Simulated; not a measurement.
# Ho3Al9, r2SCAN: a self-consistent calculation at fixed positions

Program: an electronic-structure code (development build), plane waves with its own PAW datasets. The cell is strained, with displaced atoms. It was generated, and needn't be a real material.

## Input

Lengths are in Å, energies in eV and positions fractional. Keys for the starting density, mixing and convergence are left out.

```yaml
crystal:
  lattice:
    - [6.111112, 0.064834, -0.079079]
    - [-2.999409, 5.323527, -0.062075]
    - [-0.127644, -3.704479, 7.059717]
  atoms:
    - { symbol: Ho, position: [0.987386, 0.99854, 0.001167] }
    - { symbol: Al, position: [0.493857, 0.017268, 0.999822] }
    - { symbol: Al, position: [0.009009, 0.513179, 0.002075] }
    - { symbol: Al, position: [0.499956, 0.49997, 0.015602] }
    - { symbol: Ho, position: [0.227712, 0.445838, 0.664534] }
    - { symbol: Ho, position: [0.788293, 0.560469, 0.346681] }
    - { symbol: Al, position: [0.265759, 0.570601, 0.322936] }
    - { symbol: Al, position: [0.741518, 0.036185, 0.324389] }
    - { symbol: Al, position: [0.303414, 0.030035, 0.334075] }
    - { symbol: Al, position: [0.277237, 0.982493, 0.665884] }
    - { symbol: Al, position: [0.689761, 0.407173, 0.667899] }
    - { symbol: Al, position: [0.696967, 0.970246, 0.673543] }
kpoints:
  mp_grid: { grid: [4, 4, 3], shift: [0.5, 0.5, 0.5] }
magnetization:
  spin_polarized: false
scf:
  occupations: { method: fermi_dirac }
hamiltonian:
  pseudopotentials: { kind: paw }
  xc: r2scan
basis:
  ecutwfc: 500
```

## Result

- Free energy: -38852.0846 eV per cell, -3237.6737 eV per atom (its zero depends on the PAW datasets)
- Energy extrapolated to zero smearing: -38851.5074 eV per cell
- Valence electrons: 90
- k-points at the start of the run: 24
- Spin: not polarised

Electrons near each atom are the smooth valence density's integral over a sphere (radii in Å: Ho 1.40, Al 1.40). The spheres may overlap, only waves up to 11 Å⁻¹ are summed, and the values aren't ionic charges.

| Atom | Electrons |
|---|---|
| Ho 1 | 19.04 |
| Al 2 | 2.09 |
| Al 3 | 2.08 |
| Al 4 | 2.08 |
| Ho 5 | 19.04 |
| Ho 6 | 19.07 |
| Al 7 | 2.14 |
| Al 8 | 2.11 |
| Al 9 | 2.17 |
| Al 10 | 2.20 |
| Al 11 | 2.17 |
| Al 12 | 2.12 |

Long-wave Fourier components of the smooth valence density, as its integral over the cell times exp(-iG·r), in electrons:

| h k l | d, Å | Re | Im |
|---|---|---|---|
| 0 0 1 | 6.987 | -1.27 | 0.27 |
| 0 1 -1 | 5.233 | 21.1 | 0.23 |
| 1 0 0 | 5.136 | 20.1 | 0.81 |
| 1 -1 0 | 5.105 | 19.4 | 0.66 |
| 1 0 -1 | 4.848 | -12.8 | 2.39 |
| 0 1 0 | 4.695 | -13.0 | 0.37 |
| 1 -1 1 | 4.695 | -12.3 | 3.23 |
| 0 1 -2 | 3.817 | 35.7 | 1.36 |
| 1 -1 -1 | 3.718 | 36.1 | 1.27 |
| 1 0 1 | 3.670 | 35.4 | -1.09 |
| 0 0 2 | 3.493 | 2.29 | 0.35 |
| 1 0 -2 | 3.368 | 36.9 | 1.30 |
| 1 -1 2 | 3.273 | 36.6 | -2.09 |
| 0 1 1 | 3.241 | 35.8 | -0.98 |

This state isn't known to be the ground state.
